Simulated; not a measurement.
# K2ScF6Eu, r2SCAN +U: a self-consistent calculation at fixed positions

Program: an electronic-structure code (development build), plane waves with its own PAW datasets. The cell is a known structure type with other elements put in, then strained and with its atoms displaced. It was generated, and needn't be a real material.

## Input

Lengths are in Å, energies in eV and positions fractional. Keys for the starting density, mixing and convergence are left out.

```yaml
crystal:
  lattice:
    - [-0.026095, 4.401674, 4.47535]
    - [4.368781, 0.106384, 4.342872]
    - [4.458784, 4.359199, 0.016381]
  atoms:
    - { symbol: K, position: [0.230084, 0.263844, 0.245966], spin: 0.0 }
    - { symbol: K, position: [0.76313, 0.755363, 0.725171], spin: 0.0 }
    - { symbol: Sc, position: [0.992888, 0.987498, 0.992813], spin: 0.0 }
    - { symbol: F, position: [0.758123, 0.272323, 0.24954], spin: 0.0 }
    - { symbol: F, position: [0.259527, 0.745606, 0.237359], spin: 0.0 }
    - { symbol: F, position: [0.223454, 0.83612, 0.708164], spin: 0.0 }
    - { symbol: F, position: [0.75444, 0.283848, 0.752222], spin: 0.0 }
    - { symbol: F, position: [0.254761, 0.23187, 0.782913], spin: 0.0 }
    - { symbol: F, position: [0.762127, 0.77328, 0.233674], spin: 0.0 }
    - { symbol: Eu, position: [0.484295, 0.516232, 0.474322], spin: 7.0 }
kpoints:
  mp_grid: { grid: [4, 4, 4], shift: [0.5, 0.5, 0.0] }
magnetization:
  spin_polarized: true
scf:
  occupations: { method: fermi_dirac }
hamiltonian:
  pseudopotentials: { kind: paw }
  xc: r2scan
  hubbard:
    projectors: all-electron-ortho-atomic
    sites:
      - { species: Eu, l: f, u_eff: 6.45 }
      - { species: F, l: p, u_eff: 0.0 }
    v: [{ species: [Eu, F], l: [f, p], v: 0.9, r_cut: 2.398 }]
basis:
  ecutwfc: 500
```

## Result

- Free energy: -18879.5677 eV per cell, -1887.9568 eV per atom (its zero depends on the PAW datasets)
- Energy extrapolated to zero smearing: -18879.5339 eV per cell
- Valence electrons: 88
- k-points at the start of the run: 32
- Spin: collinear
- Total spin moment of the cell: about 7.8 μB

Electrons near each atom are the smooth valence density's integral over a sphere (radii in Å: K 1.40, Sc 1.40, F 0.96, Eu 1.40). The spheres may overlap, only waves up to 11 Å⁻¹ are summed, and the values aren't ionic charges. The spin moments are the program's own, from other spheres that don't overlap.

| Atom | Electrons | Spin moment, μB |
|---|---|---|
| K 1 | 7.82 | 0.01 |
| K 2 | 7.80 | 0.01 |
| Sc 3 | 9.97 | 0.39 |
| F 4 | 6.77 | 0.00 |
| F 5 | 6.82 | 0.00 |
| F 6 | 6.77 | 0.01 |
| F 7 | 6.75 | 0.01 |
| F 8 | 6.75 | -0.01 |
| F 9 | 6.77 | 0.00 |
| Eu 10 | 15.32 | 6.47 |

Long-wave Fourier components of the smooth valence density, as its integral over the cell times exp(-iG·r), in electrons:

| h k l | d, Å | Re | Im |
|---|---|---|---|
| 1 0 0 | 5.139 | -1.89 | -0.88 |
| 1 1 1 | 5.101 | -3.60 | -0.79 |
| 0 0 1 | 5.072 | -4.69 | -2.11 |
| 0 1 0 | 4.936 | -2.66 | 1.21 |
| 0 1 1 | 4.425 | 20.6 | 2.36 |
| 1 1 0 | 4.398 | 20.0 | -2.97 |
| 1 0 1 | 4.325 | 19.3 | 3.62 |
| 1 0 -1 | 3.162 | 16.2 | -1.37 |
| 2 1 1 | 3.138 | 15.7 | 7.39 |
| 1 1 2 | 3.117 | 15.3 | 5.12 |
| 1 2 1 | 3.079 | 16.4 | 6.73 |
| 1 -1 0 | 3.070 | 16.6 | -2.50 |
| 0 1 -1 | 3.032 | 13.7 | -7.73 |
| 2 1 0 | 2.691 | -5.47 | 0.20 |

This state isn't known to be the ground state.
